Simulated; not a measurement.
# BiO5Tb3, a composed functional: a self-consistent calculation at fixed positions

Program: an electronic-structure code (development build), plane waves with its own PAW datasets. The system is an isolated atom, molecule or cluster in a periodic box.

## Input

Lengths are in Å, energies in eV and positions fractional. Keys for the starting density, mixing and convergence are left out.

```yaml
crystal:
  lattice:
    - [13.931312, 0.0, 0.0]
    - [0.0, 12.555581, 0.0]
    - [0.0, 0.0, 13.063728]
  atoms:
    - { symbol: Bi, position: [0.488548377, 0.63255587, 0.5048247] }
    - { symbol: O, position: [0.414614659, 0.655203065, 0.652709447] }
    - { symbol: Tb, position: [0.310747897, 0.50794917, 0.668614823] }
    - { symbol: O, position: [0.387503556, 0.511435032, 0.511864334] }
    - { symbol: Tb, position: [0.470480392, 0.34517306, 0.495627842] }
    - { symbol: O, position: [0.575976207, 0.494217842, 0.471946903] }
    - { symbol: Tb, position: [0.689252103, 0.487824905, 0.600776709] }
    - { symbol: O, position: [0.541078601, 0.344796935, 0.331385177] }
    - { symbol: O, position: [0.609269738, 0.644561156, 0.613659415] }
kpoints:
  mp_grid: { grid: [1, 1, 1], shift: [0.0, 0.0, 0.0] }
magnetization:
  spin_polarized: false
scf:
  occupations: { method: fermi_dirac }
  lower_state_search: "off"
hamiltonian:
  pseudopotentials: { kind: paw }
  xc:
    exchange: { pbe: { weight: 1.0, kappa: 0.963, mu: 0.1422 } }
    correlation: pbesol
basis:
  ecutwfc: 420
```

## Result

- Free energy: -44660.3547 eV per cell, -4962.2616 eV per atom (its zero depends on the PAW datasets)
- Energy extrapolated to zero smearing: -44658.9972 eV per cell
- Valence electrons: 102
- k-points at the start of the run: 1
- Spin: not polarised

Electrons near each atom are the smooth valence density's integral over a sphere (radii in Å: Bi 1.40, O 0.95, Tb 1.40). The spheres may overlap, only waves up to 11 Å⁻¹ are summed, and the values aren't ionic charges.

| Atom | Electrons |
|---|---|
| Bi 1 | 12.91 |
| O 2 | 5.49 |
| Tb 3 | 16.88 |
| O 4 | 5.64 |
| Tb 5 | 16.84 |
| O 6 | 5.57 |
| Tb 7 | 16.91 |
| O 8 | 5.32 |
| O 9 | 5.51 |

Long-wave Fourier components of the smooth valence density, as its integral over the cell times exp(-iG·r), in electrons:

| h k l | d, Å | Re | Im |
|---|---|---|---|
| 1 0 0 | 13.931 | -72.1 | -3.14 |
| 0 0 1 | 13.064 | -78.9 | 29.2 |
| 0 1 0 | 12.556 | -78.4 | 0.25 |
| 1 0 1 | 9.529 | 65.5 | -12.8 |
| 1 0 -1 | 9.529 | 52.0 | 9.63 |
| 1 1 0 | 9.327 | 52.5 | 3.17 |
| 1 -1 0 | 9.327 | 49.9 | 1.19 |
| 0 1 1 | 9.052 | 47.2 | -26.2 |
| 0 1 -1 | 9.052 | 72.6 | 27.5 |
| 1 1 1 | 7.591 | -36.0 | 11.6 |
| 1 1 -1 | 7.591 | -46.5 | -9.29 |
| 1 -1 1 | 7.591 | -58.8 | 13.5 |
| 1 -1 -1 | 7.591 | -25.1 | -5.92 |
| 2 0 0 | 6.966 | 17.9 | 5.24 |

This state isn't known to be the ground state.
